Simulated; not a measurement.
# Br9Sb2Re3, PBE: a self-consistent calculation at fixed positions

Program: an electronic-structure code (development build), plane waves with its own PAW datasets. The cell is a known structure type with other elements put in, at an estimated volume. It was generated, and needn't be a real material.

## Input

Lengths are in Å, energies in eV and positions fractional. Keys for the starting density, mixing and convergence are left out.

```yaml
crystal:
  lattice:
    - [3.627461, 6.282946, 0.0]
    - [-3.627461, 6.282946, 0.0]
    - [0.0, 0.0, 8.888881]
  atoms:
    - { symbol: Br, position: [0.163, 0.674, 0.655] }
    - { symbol: Br, position: [0.163, 0.163, 0.655] }
    - { symbol: Br, position: [0.674, 0.163, 0.655] }
    - { symbol: Br, position: [0.837, 0.326, 0.345] }
    - { symbol: Br, position: [0.326, 0.837, 0.345] }
    - { symbol: Br, position: [0.837, 0.837, 0.345] }
    - { symbol: Br, position: [0.5, 0.0, 0.0] }
    - { symbol: Br, position: [0.5, 0.5, 0.0] }
    - { symbol: Br, position: [0.0, 0.5, 0.0] }
    - { symbol: Sb, position: [0.6667, 0.6666, 0.18] }
    - { symbol: Sb, position: [0.3333, 0.3334, 0.82] }
    - { symbol: Re, position: [0.6667, 0.6666, 0.685] }
    - { symbol: Re, position: [0.3333, 0.3334, 0.315] }
    - { symbol: Re, position: [0.0, 0.0, 0.0] }
kpoints:
  mp_grid: { grid: [3, 3, 2], shift: [0.0, 0.0, 0.0] }
magnetization:
  spin_polarized: false
scf:
  occupations: { method: methfessel_paxton, width: 0.0854 }
  lower_state_search: "off"
hamiltonian:
  pseudopotentials: { kind: paw }
  xc: pbe
basis:
  ecutwfc: 420
```

## Result

- Free energy: -70597.4964 eV per cell, -5042.6783 eV per atom (its zero depends on the PAW datasets)
- Energy extrapolated to zero smearing: -70597.4911 eV per cell
- Valence electrons: 138
- k-points at the start of the run: 8
- Spin: not polarised

Electrons near each atom are the smooth valence density's integral over a sphere (radii in Å: Br 1.40, Sb 1.40, Re 1.40). The spheres may overlap, only waves up to 11 Å⁻¹ are summed, and the values aren't ionic charges.

| Atom | Electrons |
|---|---|
| Br 1 | 6.01 |
| Br 2 | 6.01 |
| Br 3 | 6.01 |
| Br 4 | 6.01 |
| Br 5 | 6.01 |
| Br 6 | 6.01 |
| Br 7 | 6.12 |
| Br 8 | 6.12 |
| Br 9 | 6.12 |
| Sb 10 | 13.13 |
| Sb 11 | 13.13 |
| Re 12 | 12.89 |
| Re 13 | 12.89 |
| Re 14 | 12.90 |

Long-wave Fourier components of the smooth valence density, as its integral over the cell times exp(-iG·r), in electrons:

| h k l | d, Å | Re | Im |
|---|---|---|---|
| 0 0 1 | 8.889 | 12.2 | 0.00 |
| 0 1 0 | 6.283 | -11.9 | 0.00 |
| 1 0 0 | 6.283 | -11.9 | 0.00 |
| 1 1 0 | 6.283 | -11.9 | 0.00 |
| 0 1 1 | 5.131 | 9.94 | 0.00 |
| 0 1 -1 | 5.131 | -3.80 | 0.00 |
| 1 0 1 | 5.131 | 9.94 | 0.00 |
| 1 0 -1 | 5.131 | -3.80 | 0.00 |
| 1 1 1 | 5.131 | -3.80 | 0.00 |
| 1 1 -1 | 5.131 | 9.94 | 0.00 |
| 0 0 2 | 4.444 | -14.9 | 0.00 |
| 0 1 2 | 3.628 | 36.8 | 0.00 |
| 0 1 -2 | 3.628 | -2.55 | 0.00 |
| 1 0 2 | 3.628 | 36.8 | 0.00 |

This state isn't known to be the ground state.
